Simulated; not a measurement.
# F6PdNi, PBE +U: a self-consistent calculation at fixed positions

Program: an electronic-structure code (development build), plane waves with its own PAW datasets. The cell is a known structure type with other elements put in, at an estimated volume. It was generated, and needn't be a real material.

## Input

Lengths are in Å, energies in eV and positions fractional. Keys for the starting density, mixing and convergence are left out.

```yaml
crystal:
  lattice:
    - [2.470183, 4.278477, 0.0]
    - [-2.470183, 4.278477, 0.0]
    - [0.0, -2.852318, 4.554449]
  atoms:
    - { symbol: F, position: [0.244, 0.624, 0.775] }
    - { symbol: F, position: [0.907, 0.244, 0.775] }
    - { symbol: F, position: [0.624, 0.907, 0.775] }
    - { symbol: F, position: [0.756, 0.376, 0.225] }
    - { symbol: F, position: [0.093, 0.756, 0.225] }
    - { symbol: F, position: [0.376, 0.093, 0.225] }
    - { symbol: Pd, position: [0.0, 0.0, 0.0] }
    - { symbol: Ni, position: [0.5, 0.5, 0.5] }
kpoints:
  mp_grid: { grid: [5, 5, 4], shift: [0.5, 0.5, 0.5] }
magnetization:
  spin_polarized: true
scf:
  occupations: { method: methfessel_paxton, width: 0.0647 }
hamiltonian:
  pseudopotentials: { kind: paw }
  xc: pbe
  hubbard:
    projectors: all-electron-ortho-atomic
    sites:
      - { species: Ni, l: d, u_eff: 5.7 }
      - { species: Pd, l: d, u_eff: 3.49 }
    double_counting: amf
basis:
  ecutwfc: 420
```

## Result

- Free energy: -17660.9495 eV per cell, -2207.6187 eV per atom (its zero depends on the PAW datasets)
- Energy extrapolated to zero smearing: -17660.9495 eV per cell
- Valence electrons: 78
- k-points at the start of the run: 50
- Spin: collinear
- Total spin moment of the cell: about 0.0 μB

Electrons near each atom are the smooth valence density's integral over a sphere (radii in Å: F 0.96, Pd 1.40, Ni 1.38). The spheres may overlap, only waves up to 11 Å⁻¹ are summed, and the values aren't ionic charges. The spin moments are the program's own, from other spheres that don't overlap.

| Atom | Electrons | Spin moment, μB |
|---|---|---|
| F 1 | 6.76 | -0.01 |
| F 2 | 6.76 | 0.01 |
| F 3 | 6.76 | 0.00 |
| F 4 | 6.76 | -0.01 |
| F 5 | 6.76 | 0.01 |
| F 6 | 6.76 | 0.00 |
| Pd 7 | 18.83 | 0.00 |
| Ni 8 | 17.14 | 0.00 |

Long-wave Fourier components of the smooth valence density, as its integral over the cell times exp(-iG·r), in electrons:

| h k l | d, Å | Re | Im |
|---|---|---|---|
| 0 0 1 | 4.554 | 4.83 | 0.00 |
| 0 1 0 | 4.083 | 0.63 | 0.00 |
| 1 0 0 | 4.083 | 0.63 | 0.00 |
| 1 1 -1 | 4.083 | 0.63 | 0.00 |
| 0 1 -1 | 3.626 | 30.3 | 0.00 |
| 1 0 -1 | 3.626 | 30.3 | 0.00 |
| 1 1 0 | 3.626 | 30.3 | 0.00 |
| 1 1 -2 | 2.669 | 20.5 | 0.00 |
| 0 1 1 | 2.669 | 20.5 | 0.00 |
| 1 0 1 | 2.669 | 20.5 | 0.00 |
| 1 -1 0 | 2.470 | 7.62 | 0.00 |
| 1 2 -1 | 2.470 | 7.62 | 0.00 |
| 2 1 -1 | 2.470 | 7.62 | 0.00 |
| 0 1 -2 | 2.303 | -3.47 | 0.00 |

This state isn't known to be the ground state.
